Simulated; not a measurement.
# Sr4Sn2Se8, a composed functional: a self-consistent calculation at fixed positions

Program: an electronic-structure code (development build), plane waves with its own PAW datasets. The cell is a known structure type with other elements put in, then strained and with its atoms displaced. It was generated, and needn't be a real material.

## Input

Lengths are in Å, energies in eV and positions fractional. Keys for the starting density, mixing and convergence are left out.

```yaml
crystal:
  lattice:
    - [-10.165871, -0.163643, 0.035021]
    - [-0.097273, -5.185866, 3.685349]
    - [0.071848, 5.261009, 3.792318]
  atoms:
    - { symbol: Sr, position: [0.983284, 0.212909, 0.171328] }
    - { symbol: Sr, position: [0.507622, 0.218825, 0.198938] }
    - { symbol: Sr, position: [0.766017, 0.513766, 0.876206] }
    - { symbol: Sr, position: [0.272479, 0.877753, 0.527907] }
    - { symbol: Sn, position: [0.704651, 0.888326, 0.459074] }
    - { symbol: Sn, position: [0.241661, 0.465768, 0.976834] }
    - { symbol: Se, position: [0.943644, 0.085886, 0.651864] }
    - { symbol: Se, position: [0.04112, 0.68993, 0.052601] }
    - { symbol: Se, position: [0.547589, 0.134018, 0.665512] }
    - { symbol: Se, position: [0.426208, 0.647707, 0.100024] }
    - { symbol: Se, position: [0.768014, 0.480768, 0.325483] }
    - { symbol: Se, position: [0.244957, 0.373059, 0.489789] }
    - { symbol: Se, position: [0.760232, 0.97034, 0.101261] }
    - { symbol: Se, position: [0.260639, 0.100812, 0.932665] }
kpoints:
  mp_grid: { grid: [2, 3, 3], shift: [0.5, 0.5, 0.0] }
magnetization:
  spin_polarized: false
scf:
  occupations: { method: fermi_dirac }
  lower_state_search: "off"
hamiltonian:
  pseudopotentials: { kind: paw }
  xc: { exchange: r2scan, correlation: pbe }
basis:
  ecutwfc: 500
```

## Result

- Free energy: -70133.9208 eV per cell, -5009.5658 eV per atom (its zero depends on the PAW datasets)
- Energy extrapolated to zero smearing: -70133.9207 eV per cell
- Valence electrons: 196
- k-points at the start of the run: 9
- Spin: not polarised

Electrons near each atom are the smooth valence density's integral over a sphere (radii in Å: Sr 1.40, Sn 1.40, Se 1.40). The spheres may overlap, only waves up to 11 Å⁻¹ are summed, and the values aren't ionic charges.

| Atom | Electrons |
|---|---|
| Sr 1 | 8.10 |
| Sr 2 | 8.05 |
| Sr 3 | 8.04 |
| Sr 4 | 8.10 |
| Sn 5 | 12.30 |
| Sn 6 | 12.63 |
| Se 7 | 15.00 |
| Se 8 | 15.15 |
| Se 9 | 15.22 |
| Se 10 | 15.36 |
| Se 11 | 15.22 |
| Se 12 | 15.04 |
| Se 13 | 15.28 |
| Se 14 | 15.49 |

Long-wave Fourier components of the smooth valence density, as its integral over the cell times exp(-iG·r), in electrons:

| h k l | d, Å | Re | Im |
|---|---|---|---|
| 1 0 0 | 10.162 | -0.18 | -0.21 |
| 0 0 1 | 6.138 | 17.8 | -14.2 |
| 0 1 0 | 6.021 | 8.13 | -15.4 |
| 1 0 -1 | 5.285 | -7.95 | -17.6 |
| 1 1 0 | 5.237 | -10.2 | 20.9 |
| 1 0 1 | 5.224 | 21.5 | -14.2 |
| 0 1 -1 | 5.221 | -30.3 | -6.45 |
| 1 -1 0 | 5.125 | 8.13 | 14.2 |
| 2 0 0 | 5.081 | -32.6 | 8.57 |
| 1 1 -1 | 4.706 | 6.38 | 7.58 |
| 1 -1 1 | 4.584 | 8.35 | -4.17 |
| 2 0 -1 | 3.939 | 2.63 | -0.60 |
| 2 1 0 | 3.931 | 12.3 | -3.61 |
| 2 0 1 | 3.889 | 11.2 | 14.8 |

This state isn't known to be the ground state.
